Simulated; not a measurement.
# Th4Ag2, r2SCAN: a self-consistent calculation at fixed positions

Program: an electronic-structure code (development build), plane waves with its own PAW datasets. The cell is strained, with displaced atoms. It was generated, and needn't be a real material.

## Input

Lengths are in Å, energies in eV and positions fractional. Keys for the starting density, mixing and convergence are left out.

```yaml
crystal:
  lattice:
    - [0.040481, -0.144711, 5.899355]
    - [3.860726, -3.849611, 3.069954]
    - [3.773624, 3.802991, -3.017372]
  atoms:
    - { symbol: Th, position: [0.673863, 0.492545, 0.82809] }
    - { symbol: Th, position: [0.139548, 0.201045, 0.493127] }
    - { symbol: Th, position: [0.325446, 0.518542, 0.179741] }
    - { symbol: Th, position: [0.855566, 0.813265, 0.497563] }
    - { symbol: Ag, position: [0.251607, 0.998132, 0.001769] }
    - { symbol: Ag, position: [0.75355, 0.993316, 0.012655] }
kpoints:
  mp_grid: { grid: [4, 4, 4], shift: [0.5, 0.5, 0.0] }
magnetization:
  spin_polarized: false
scf:
  occupations: { method: fermi_dirac }
  lower_state_search: "off"
hamiltonian:
  pseudopotentials: { kind: paw }
  xc: r2scan
basis:
  ecutwfc: 500
```

## Result

- Free energy: -68186.4035 eV per cell, -11364.4006 eV per atom (its zero depends on the PAW datasets)
- Energy extrapolated to zero smearing: -68186.2786 eV per cell
- Valence electrons: 86
- k-points at the start of the run: 32
- Spin: not polarised

Electrons near each atom are the smooth valence density's integral over a sphere (radii in Å: Th 1.40, Ag 1.40). The spheres may overlap, only waves up to 11 Å⁻¹ are summed, and the values aren't ionic charges.

| Atom | Electrons |
|---|---|
| Th 1 | 8.54 |
| Th 2 | 8.53 |
| Th 3 | 8.55 |
| Th 4 | 8.54 |
| Ag 5 | 18.26 |
| Ag 6 | 18.26 |

Long-wave Fourier components of the smooth valence density, as the integral over the cell of the density times exp(-iG·r), in electrons:

| h k l | d, Å | Re | Im |
|---|---|---|---|
| 0 1 0 | 5.382 | 22.4 | 1.22 |
| 0 0 1 | 5.319 | 24.0 | -2.16 |
| 1 1 -1 | 4.750 | -1.32 | -0.48 |
| 1 1 0 | 4.695 | -0.08 | -0.03 |
| 1 0 -1 | 4.635 | -1.31 | 0.33 |
| 1 0 0 | 4.527 | 2.60 | 0.12 |
| 0 1 1 | 3.817 | 21.0 | -0.22 |
| 0 1 -1 | 3.750 | 19.5 | 2.42 |
| 1 2 0 | 3.002 | -12.3 | 0.81 |
| 1 2 -1 | 2.999 | 9.06 | -1.02 |
| 1 1 -2 | 2.962 | -13.0 | 0.03 |
| 1 0 -2 | 2.949 | 9.85 | 0.06 |
| 2 1 -1 | 2.947 | -10.7 | -1.35 |
| 1 1 1 | 2.922 | 11.1 | -0.42 |

This state isn't known to be the ground state.
